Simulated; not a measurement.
# Ca4, PBE: a self-consistent calculation at fixed positions

Program: an electronic-structure code (development build), plane waves with its own PAW datasets. The cell is strained, with displaced atoms. It was generated, and needn't be a real material.

## Input

Lengths are in Å, energies in eV and positions fractional. Keys for the starting density, mixing and convergence are left out.

```yaml
crystal:
  lattice:
    - [-2.79139, 2.981708, 5.641665]
    - [2.775768, -2.849219, 5.56761]
    - [2.856818, 2.988703, 0.029217]
  atoms:
    - { symbol: Ca, position: [0.961285, 0.035067, 0.969384] }
    - { symbol: Ca, position: [0.030196, 0.569758, 0.443624] }
    - { symbol: Ca, position: [0.421502, 0.007904, 0.527837] }
    - { symbol: Ca, position: [0.4466, 0.474381, 0.991252] }
kpoints:
  mp_grid: { grid: [3, 3, 4], shift: [0.0, 0.0, 0.5] }
magnetization:
  spin_polarized: false
scf:
  occupations: { method: fermi_dirac }
  lower_state_search: "off"
hamiltonian:
  pseudopotentials: { kind: paw }
  xc: pbe
basis:
  ecutwfc: 420
```

## Result

- Free energy: -7266.8774 eV per cell, -1816.7193 eV per atom (its zero depends on the PAW datasets)
- Energy extrapolated to zero smearing: -7266.7925 eV per cell
- Valence electrons: 40
- k-points at the start of the run: 18
- Spin: not polarised

Electrons near each atom are the smooth valence density's integral over a sphere (radii in Å: Ca 1.40). The spheres may overlap, only waves up to 11 Å⁻¹ are summed, and the values aren't ionic charges.

| Atom | Electrons |
|---|---|
| Ca 1 | 8.31 |
| Ca 2 | 8.33 |
| Ca 3 | 8.30 |
| Ca 4 | 8.33 |

Long-wave Fourier components of the smooth valence density, as its integral over the cell times exp(-iG·r), in electrons:

| h k l | d, Å | Re | Im |
|---|---|---|---|
| 1 0 0 | 6.596 | 1.10 | -6.47 |
| 0 1 0 | 6.484 | 0.69 | -0.03 |
| 1 1 0 | 5.604 | 1.34 | 5.34 |
| 0 0 1 | 4.130 | 0.39 | 0.50 |
| 1 -1 0 | 4.026 | 0.35 | -0.97 |
| 1 0 1 | 3.574 | -0.32 | 1.19 |
| 0 1 -1 | 3.529 | -2.28 | -8.30 |
| 0 1 1 | 3.439 | 0.26 | -0.62 |
| 1 0 -1 | 3.431 | -0.17 | 5.52 |
| 2 1 0 | 3.412 | 1.23 | 6.40 |
| 1 2 0 | 3.366 | -1.49 | -12.4 |
| 1 1 1 | 3.347 | 22.4 | 4.37 |
| 1 1 -1 | 3.303 | 19.3 | 0.04 |
| 2 0 0 | 3.298 | 18.6 | 9.16 |

This state isn't known to be the ground state.
